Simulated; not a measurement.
# Au12Zn4, a composed functional: a self-consistent calculation at fixed positions

Program: an electronic-structure code (development build), plane waves with its own PAW datasets. The cell is strained, with displaced atoms. It was generated, and needn't be a real material.

## Input

Lengths are in Å, energies in eV and positions fractional. Keys for the starting density, mixing and convergence are left out.

```yaml
crystal:
  lattice:
    - [-0.027628, 5.654829, 0.083997]
    - [8.640515, -2.868597, -0.068424]
    - [0.017757, -0.084132, -5.745109]
  atoms:
    - { symbol: Au, position: [0.108144, 0.24444, 0.970187] }
    - { symbol: Au, position: [0.376753, 0.774382, 0.482047] }
    - { symbol: Au, position: [0.865278, 0.775618, 0.988998] }
    - { symbol: Au, position: [0.637379, 0.22672, 0.521569] }
    - { symbol: Zn, position: [0.384051, 0.746364, 0.987366] }
    - { symbol: Zn, position: [0.114309, 0.274939, 0.512276] }
    - { symbol: Zn, position: [0.604042, 0.247628, 0.966358] }
    - { symbol: Zn, position: [0.858848, 0.731993, 0.488871] }
    - { symbol: Au, position: [0.493206, 0.50422, 0.760175] }
    - { symbol: Au, position: [0.014798, 0.525382, 0.270168] }
    - { symbol: Au, position: [0.513746, 0.501215, 0.256897] }
    - { symbol: Au, position: [0.020078, 0.516246, 0.770046] }
    - { symbol: Au, position: [0.18354, 0.007108, 0.662018] }
    - { symbol: Au, position: [0.303238, 0.022432, 0.198501] }
    - { symbol: Au, position: [0.817119, 0.013902, 0.292455] }
    - { symbol: Au, position: [0.714886, 0.005387, 0.836319] }
kpoints:
  mp_grid: { grid: [4, 2, 3], shift: [0.5, 0.0, 0.5] }
magnetization:
  spin_polarized: false
scf:
  occupations: { method: fermi_dirac }
  lower_state_search: "off"
hamiltonian:
  pseudopotentials: { kind: paw }
  xc:
    exchange: { pbe: { weight: 1.0, kappa: 1.1, mu: 0.2292 } }
    correlation: pbe
basis:
  ecutwfc: 420
```

## Result

- Free energy: -171381.8233 eV per cell, -10711.3640 eV per atom (its zero depends on the PAW datasets)
- Energy extrapolated to zero smearing: -171381.7422 eV per cell
- Valence electrons: 276
- k-points at the start of the run: 12
- Spin: not polarised

Electrons near each atom are the smooth valence density's integral over a sphere (radii in Å: Au 1.40, Zn 1.40). The spheres may overlap, only waves up to 11 Å⁻¹ are summed, and the values aren't ionic charges.

| Atom | Electrons |
|---|---|
| Au 1 | 17.87 |
| Au 2 | 17.78 |
| Au 3 | 17.85 |
| Au 4 | 17.88 |
| Zn 5 | 11.19 |
| Zn 6 | 11.24 |
| Zn 7 | 11.26 |
| Zn 8 | 11.19 |
| Au 9 | 17.81 |
| Au 10 | 17.82 |
| Au 11 | 17.79 |
| Au 12 | 17.83 |
| Au 13 | 17.85 |
| Au 14 | 17.84 |
| Au 15 | 17.89 |
| Au 16 | 17.98 |

Long-wave Fourier components of the smooth valence density, as its integral over the cell times exp(-iG·r), in electrons:

| h k l | d, Å | Re | Im |
|---|---|---|---|
| 0 1 0 | 8.626 | 5.69 | -0.37 |
| 0 0 1 | 5.743 | 0.77 | 4.33 |
| 1 -1 0 | 5.387 | 2.53 | 5.54 |
| 1 0 0 | 5.357 | 3.78 | 1.20 |
| 0 1 1 | 4.794 | 8.13 | -3.00 |
| 0 1 -1 | 4.768 | -5.27 | 2.61 |
| 0 2 0 | 4.313 | 20.9 | -13.8 |
| 1 -2 0 | 4.051 | 0.24 | -1.25 |
| 1 1 0 | 4.012 | 0.64 | 4.72 |
| 1 -1 -1 | 3.989 | 18.0 | 5.99 |
| 1 0 -1 | 3.969 | 3.94 | 3.83 |
| 1 -1 1 | 3.872 | 9.31 | 7.45 |
| 1 0 1 | 3.867 | 3.57 | 6.85 |
| 0 2 1 | 3.459 | -4.36 | -6.62 |

This state isn't known to be the ground state.
